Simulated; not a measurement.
# Ge4Rh4Tb2, r2SCAN: a self-consistent calculation at fixed positions

Program: an electronic-structure code (development build), plane waves with its own PAW datasets. The cell is strained, with displaced atoms. It was generated, and needn't be a real material.

## Input

Lengths are in Å, energies in eV and positions fractional. Keys for the starting density, mixing and convergence are left out.

```yaml
crystal:
  lattice:
    - [-0.050588, 8.393945, -0.020531]
    - [4.1809, -0.025294, -0.011788]
    - [2.092516, 2.098652, -5.015542]
  atoms:
    - { symbol: Ge, position: [0.195735, 0.397522, 0.229967] }
    - { symbol: Ge, position: [0.696879, 0.31255, 0.217735] }
    - { symbol: Ge, position: [0.312909, 0.552266, 0.763963] }
    - { symbol: Ge, position: [0.809066, 0.600752, 0.771748] }
    - { symbol: Rh, position: [0.402601, 0.314815, 0.498916] }
    - { symbol: Rh, position: [0.87243, 0.241505, 0.501442] }
    - { symbol: Rh, position: [0.150752, 0.784377, 0.469725] }
    - { symbol: Rh, position: [0.625367, 0.770152, 0.507558] }
    - { symbol: Tb, position: [0.962161, 0.993289, 0.010362] }
    - { symbol: Tb, position: [0.469326, 0.011151, 0.024694] }
kpoints:
  mp_grid: { grid: [3, 5, 4], shift: [0.0, 0.5, 0.0] }
magnetization:
  spin_polarized: false
scf:
  occupations: { method: fermi_dirac }
  lower_state_search: standard
hamiltonian:
  pseudopotentials: { kind: paw }
  xc: r2scan
basis:
  ecutwfc: 500
```

## Result

- Free energy: -62781.3253 eV per cell, -6278.1325 eV per atom (its zero depends on the PAW datasets)
- Energy extrapolated to zero smearing: -62781.1704 eV per cell
- Valence electrons: 162
- k-points at the start of the run: 31
- Spin: not polarised

Electrons near each atom are the smooth valence density's integral over a sphere (radii in Å: Ge 1.40, Rh 1.40, Tb 1.40). The spheres may overlap, only waves up to 11 Å⁻¹ are summed, and the values aren't ionic charges.

| Atom | Electrons |
|---|---|
| Ge 1 | 13.42 |
| Ge 2 | 13.74 |
| Ge 3 | 13.87 |
| Ge 4 | 13.42 |
| Rh 5 | 16.70 |
| Rh 6 | 16.41 |
| Rh 7 | 16.41 |
| Rh 8 | 16.57 |
| Tb 9 | 16.81 |
| Tb 10 | 16.84 |

Long-wave Fourier components of the smooth valence density, as the integral over the cell of the density times exp(-iG·r), in electrons:

| h k l | d, Å | Re | Im |
|---|---|---|---|
| 1 0 0 | 7.727 | -4.25 | 1.57 |
| 1 0 1 | 5.236 | 0.32 | 0.40 |
| 0 0 1 | 5.004 | -19.7 | -5.22 |
| 2 0 1 | 3.877 | -9.04 | 9.93 |
| 0 1 1 | 3.866 | -1.60 | -12.2 |
| 2 0 0 | 3.863 | -8.39 | 12.9 |
| 0 1 0 | 3.850 | -4.94 | -6.42 |
| 1 -1 0 | 3.694 | 0.32 | 5.77 |
| 1 1 1 | 3.666 | -3.71 | -3.54 |
| 1 0 -1 | 3.606 | 5.81 | 2.06 |
| 1 -1 -1 | 3.280 | -2.08 | -14.9 |
| 1 1 0 | 3.242 | 7.24 | 10.3 |
| 2 -1 0 | 2.980 | 14.4 | -0.42 |
| 2 1 1 | 2.944 | 19.4 | 26.1 |

This state isn't known to be the ground state. Spin polarisation was switched off, and a magnetic state may lie much lower.
